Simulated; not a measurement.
# Br2N2Hf, PBE: a self-consistent calculation at fixed positions

Program: an electronic-structure code (development build), plane waves with its own PAW datasets. The cell is a crystal's, with a point defect. It was generated, and needn't be a real material.

## Input

Lengths are in Å, energies in eV and positions fractional. Keys for the starting density, mixing and convergence are left out.

```yaml
crystal:
  lattice:
    - [4.005887, -0.081137, -0.13405]
    - [-0.070186, 3.591324, -0.01844]
    - [-0.281485, -0.044762, 8.694459]
  atoms:
    - { symbol: Br, position: [0.200873, 0.189433, 0.329817] }
    - { symbol: Br, position: [0.761651, 0.708826, 0.673538] }
    - { symbol: "N", position: [0.250734, 0.305625, 0.962916] }
    - { symbol: "N", position: [0.758905, 0.653694, 0.034183] }
    - { symbol: Hf, position: [0.765367, 0.188095, 0.905159] }
kpoints:
  mp_grid: { grid: [5, 5, 2], shift: [0.5, 0.5, 0.0] }
magnetization:
  spin_polarized: false
scf:
  occupations: { method: fermi_dirac }
  lower_state_search: "off"
hamiltonian:
  pseudopotentials: { kind: paw }
  xc: pbe
basis:
  ecutwfc: 420
```

## Result

- Free energy: -22053.6499 eV per cell, -4410.7300 eV per atom (its zero depends on the PAW datasets)
- Energy extrapolated to zero smearing: -22053.5159 eV per cell
- Valence electrons: 50
- k-points at the start of the run: 26
- Spin: not polarised

Electrons near each atom are the smooth valence density's integral over a sphere (radii in Å: Br 1.40, N 1.02, Hf 1.40). The spheres may overlap, only waves up to 11 Å⁻¹ are summed, and the values aren't ionic charges.

| Atom | Electrons |
|---|---|
| Br 1 | 5.71 |
| Br 2 | 6.11 |
| N 3 | 4.59 |
| N 4 | 4.56 |
| Hf 5 | 24.38 |

Long-wave Fourier components of the smooth valence density, as its integral over the cell times exp(-iG·r), in electrons:

| h k l | d, Å | Re | Im |
|---|---|---|---|
| 0 0 1 | 8.680 | 23.6 | 13.8 |
| 0 0 2 | 4.340 | 10.1 | 19.6 |
| 1 0 0 | 3.997 | 3.74 | 20.4 |
| 1 0 -1 | 3.725 | 16.9 | 15.8 |
| 0 1 0 | 3.589 | 4.20 | -18.0 |
| 1 0 1 | 3.543 | -14.1 | 16.0 |
| 0 1 -1 | 3.331 | -2.96 | -16.8 |
| 0 1 1 | 3.302 | 7.70 | -12.3 |
| 1 0 -2 | 3.042 | 8.93 | 4.17 |
| 0 0 3 | 2.893 | 6.52 | 16.6 |
| 1 0 2 | 2.848 | -8.52 | 7.90 |
| 0 1 -2 | 2.783 | -20.7 | -13.5 |
| 0 1 2 | 2.749 | 19.8 | 0.99 |
| 1 -1 0 | 2.726 | -4.60 | 5.81 |

This state isn't known to be the ground state.
